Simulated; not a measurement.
# Ru4La2, r2SCAN: a self-consistent calculation at fixed positions

Program: an electronic-structure code (development build), plane waves with its own PAW datasets. The cell is a known structure type with other elements put in, at an estimated volume. It was generated, and needn't be a real material.

## Input

Lengths are in Å, energies in eV and positions fractional. Keys for the starting density, mixing and convergence are left out.

```yaml
crystal:
  lattice:
    - [0.0, 3.859344, 3.859344]
    - [3.859344, 0.0, 3.859344]
    - [3.859344, 3.859344, 0.0]
  atoms:
    - { symbol: Ru, position: [0.625, 0.625, 0.625] }
    - { symbol: Ru, position: [0.125, 0.625, 0.625] }
    - { symbol: Ru, position: [0.625, 0.625, 0.125] }
    - { symbol: Ru, position: [0.625, 0.125, 0.625] }
    - { symbol: La, position: [0.0, 0.0, 0.0] }
    - { symbol: La, position: [0.25, 0.25, 0.25] }
kpoints:
  mp_grid: { grid: [4, 4, 4], shift: [0.0, 0.0, 0.0] }
magnetization:
  spin_polarized: false
scf:
  occupations: { method: fermi_dirac, width: 0.021 }
  lower_state_search: "off"
hamiltonian:
  pseudopotentials: { kind: paw }
  xc: r2scan
basis:
  ecutwfc: 500
```

## Result

- Free energy: -36092.6489 eV per cell, -6015.4415 eV per atom (its zero depends on the PAW datasets)
- Energy extrapolated to zero smearing: -36092.6392 eV per cell
- Valence electrons: 86
- k-points at the start of the run: 8
- Spin: not polarised

Electrons near each atom are the smooth valence density's integral over a sphere (radii in Å: Ru 1.40, La 1.40). The spheres may overlap, only waves up to 11 Å⁻¹ are summed, and the values aren't ionic charges.

| Atom | Electrons |
|---|---|
| Ru 1 | 15.20 |
| Ru 2 | 15.20 |
| Ru 3 | 15.20 |
| Ru 4 | 15.20 |
| La 5 | 8.37 |
| La 6 | 8.37 |

Long-wave Fourier components of the smooth valence density, as its integral over the cell times exp(-iG·r), in electrons:

| h k l | d, Å | Re | Im |
|---|---|---|---|
| 0 1 0 | 4.456 | -11.1 | 11.1 |
| 1 0 0 | 4.456 | -11.1 | 11.1 |
| 0 0 1 | 4.456 | -11.1 | 11.1 |
| 1 1 1 | 4.456 | -11.1 | -11.1 |
| 0 1 -1 | 2.729 | 6.47 | 0.00 |
| 1 0 -1 | 2.729 | 6.47 | 0.00 |
| 1 2 1 | 2.729 | 6.47 | 0.00 |
| 1 -1 0 | 2.729 | 6.47 | 0.00 |
| 2 1 1 | 2.729 | 6.47 | 0.00 |
| 1 1 2 | 2.729 | 6.47 | 0.00 |
| 0 2 1 | 2.327 | 12.6 | 12.6 |
| 1 -1 1 | 2.327 | 12.6 | -12.6 |
| 1 -1 -1 | 2.327 | 12.6 | 12.6 |
| 2 0 1 | 2.327 | 12.6 | 12.6 |

This state isn't known to be the ground state.
